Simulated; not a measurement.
# Rb2Sm2S4, PBE: a self-consistent calculation at fixed positions

Program: an electronic-structure code (development build), plane waves with its own PAW datasets. The cell is a known structure type with other elements put in, at an estimated volume. It was generated, and needn't be a real material.

## Input

Lengths are in Å, energies in eV and positions fractional. Keys for the starting density, mixing and convergence are left out.

```yaml
crystal:
  lattice:
    - [2.02997155, 3.51602654, 0.0]
    - [-4.05994508, 4.68803902, 7.5551919]
    - [2.02997155, 1.17201248, 7.5551919]
  atoms:
    - { symbol: Rb, position: [0.0, 0.0, 0.0] }
    - { symbol: Rb, position: [0.5, 0.5, 0.5] }
    - { symbol: Sm, position: [0.25, 0.25, 0.25], spin: 5.0 }
    - { symbol: Sm, position: [0.75, 0.75, 0.75], spin: 5.0 }
    - { symbol: S, position: [0.1514, 0.6162, 0.081] }
    - { symbol: S, position: [0.6514, 0.1162, 0.581] }
    - { symbol: S, position: [0.3486, 0.8838, 0.419] }
    - { symbol: S, position: [0.8486, 0.3838, 0.919] }
kpoints:
  mp_grid: { grid: [5, 3, 3], shift: [0.0, 0.0, 0.0] }
magnetization:
  spin_polarized: true
scf:
  occupations: { method: fermi_dirac }
hamiltonian:
  pseudopotentials: { kind: paw }
  xc: pbe
basis:
  ecutwfc: 420
```

## Result

- Free energy: -26645.3956 eV per cell, -3330.6744 eV per atom (its zero depends on the PAW datasets)
- Energy extrapolated to zero smearing: -26645.2101 eV per cell
- Valence electrons: 74
- k-points at the start of the run: 23 (the crystal's symmetry wasn't imposed)
- Spin: collinear
- Total spin moment of the cell: about 10.0 μB

Electrons near each atom are the smooth valence density's integral over a sphere (radii in Å: Rb 1.40, Sm 1.40, S 1.32). The spheres may overlap, only waves up to 11 Å⁻¹ are summed, and the values aren't ionic charges. The spin moments are the program's own, from other spheres that don't overlap.

| Atom | Electrons | Spin moment, μB |
|---|---|---|
| Rb 1 | 7.49 | -0.01 |
| Rb 2 | 7.49 | -0.01 |
| Sm 3 | 13.71 | 5.20 |
| Sm 4 | 13.71 | 5.20 |
| S 5 | 5.38 | -0.13 |
| S 6 | 5.38 | -0.13 |
| S 7 | 5.38 | -0.13 |
| S 8 | 5.38 | -0.13 |

Long-wave Fourier components of the smooth valence density, as its integral over the cell times exp(-iG·r), in electrons:

| h k l | d, Å | Re | Im |
|---|---|---|---|
| 0 1 1 | 7.555 | -19.9 | 0.00 |
| 0 2 2 | 3.778 | 19.8 | 0.00 |
| 1 1 0 | 3.474 | -8.21 | 0.00 |
| 0 2 0 | 3.474 | -8.21 | 0.00 |
| 1 0 1 | 3.474 | -8.21 | 0.00 |
| 1 2 1 | 3.358 | 16.2 | 0.00 |
| 0 1 -1 | 3.358 | 16.2 | 0.00 |
| 1 -1 0 | 3.358 | 16.2 | 0.00 |
| 1 0 -1 | 2.988 | 35.3 | 0.00 |
| 0 3 1 | 2.988 | 35.3 | 0.00 |
| 1 1 2 | 2.988 | 35.3 | 0.00 |
| 1 3 2 | 2.778 | -3.70 | 0.00 |
| 0 0 2 | 2.778 | -3.70 | 0.00 |
| 1 -2 -1 | 2.778 | -3.70 | 0.00 |

This state isn't known to be the ground state. An open f shell has many self-consistent states, and a run often ends in a higher one.
